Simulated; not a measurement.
# Ag4Tl2S4, Hartree-Fock: a self-consistent calculation at fixed positions

Program: an electronic-structure code (development build), plane waves with its own PAW datasets. The cell is a known structure type with other elements put in, at an estimated volume. It was generated, and needn't be a real material.

## Input

Lengths are in Å, energies in eV and positions fractional. Keys for the starting density, mixing and convergence are left out.

```yaml
crystal:
  lattice:
    - [4.062311, 0.0, 0.0]
    - [0.0, 8.050403, 0.0]
    - [-1.948318, 0.0, 6.325263]
  atoms:
    - { symbol: Ag, position: [0.6297, 0.1511, 0.4081] }
    - { symbol: Ag, position: [0.3703, 0.6511, 0.0919] }
    - { symbol: Ag, position: [0.3703, 0.8489, 0.5919] }
    - { symbol: Ag, position: [0.6297, 0.3489, 0.9081] }
    - { symbol: Tl, position: [0.0, 0.0, 0.0] }
    - { symbol: Tl, position: [0.0, 0.5, 0.5] }
    - { symbol: S, position: [0.2014, 0.3705, 0.2338] }
    - { symbol: S, position: [0.7986, 0.8705, 0.2662] }
    - { symbol: S, position: [0.7986, 0.6295, 0.7662] }
    - { symbol: S, position: [0.2014, 0.1295, 0.7338] }
kpoints:
  mp_grid: { grid: [3, 1, 2], shift: [0, 0, 0] }
magnetization:
  spin_polarized: false
scf:
  occupations: { method: fermi_dirac }
hamiltonian:
  pseudopotentials: { kind: paw }
  xc: hf
basis:
  ecutwfc: 420
```

## Result

The hybrid ran on the mesh above. Its free energy and density were then corrected to a 5×3×3 mesh, by adding the change that a PBE run showed between the two meshes.

- Free energy: -56304.8437 eV per cell, -5630.4844 eV per atom (its zero depends on the PAW datasets)
- Valence electrons: 126
- k-points at the start of the run: 4
- Spin: not polarised

Electrons near each atom are the smooth valence density's integral over a sphere (radii in Å: Ag 1.40, Tl 1.40, S 1.32). The spheres may overlap, only waves up to 11 Å⁻¹ are summed, and the values aren't ionic charges.

| Atom | Electrons |
|---|---|
| Ag 1 | 18.05 |
| Ag 2 | 18.05 |
| Ag 3 | 18.05 |
| Ag 4 | 18.05 |
| Tl 5 | 11.35 |
| Tl 6 | 11.35 |
| S 7 | 5.47 |
| S 8 | 5.47 |
| S 9 | 5.47 |
| S 10 | 5.47 |

Long-wave Fourier components of the smooth valence density, as its integral over the cell times exp(-iG·r), in electrons:

| h k l | d, Å | Re | Im |
|---|---|---|---|
| 0 1 1 | 4.974 | -13.0 | 0.00 |
| 0 1 -1 | 4.974 | -13.0 | 0.00 |
| 0 2 0 | 4.025 | -2.61 | 0.00 |
| 1 0 0 | 3.882 | -18.7 | 0.00 |
| 1 1 0 | 3.497 | 23.8 | 0.00 |
| 1 -1 0 | 3.497 | -23.8 | 0.00 |
| 1 1 -1 | 3.475 | 12.6 | 0.00 |
| 1 -1 -1 | 3.475 | 12.6 | 0.00 |
| 0 2 1 | 3.396 | -15.6 | 0.00 |
| 0 2 -1 | 3.396 | 15.6 | 0.00 |
| 0 0 2 | 3.163 | 24.4 | 0.00 |
| 0 1 2 | 2.944 | 36.0 | 0.00 |
| 0 1 -2 | 2.944 | -36.0 | 0.00 |
| 1 0 -2 | 2.906 | 31.5 | 0.00 |

This state isn't known to be the ground state.
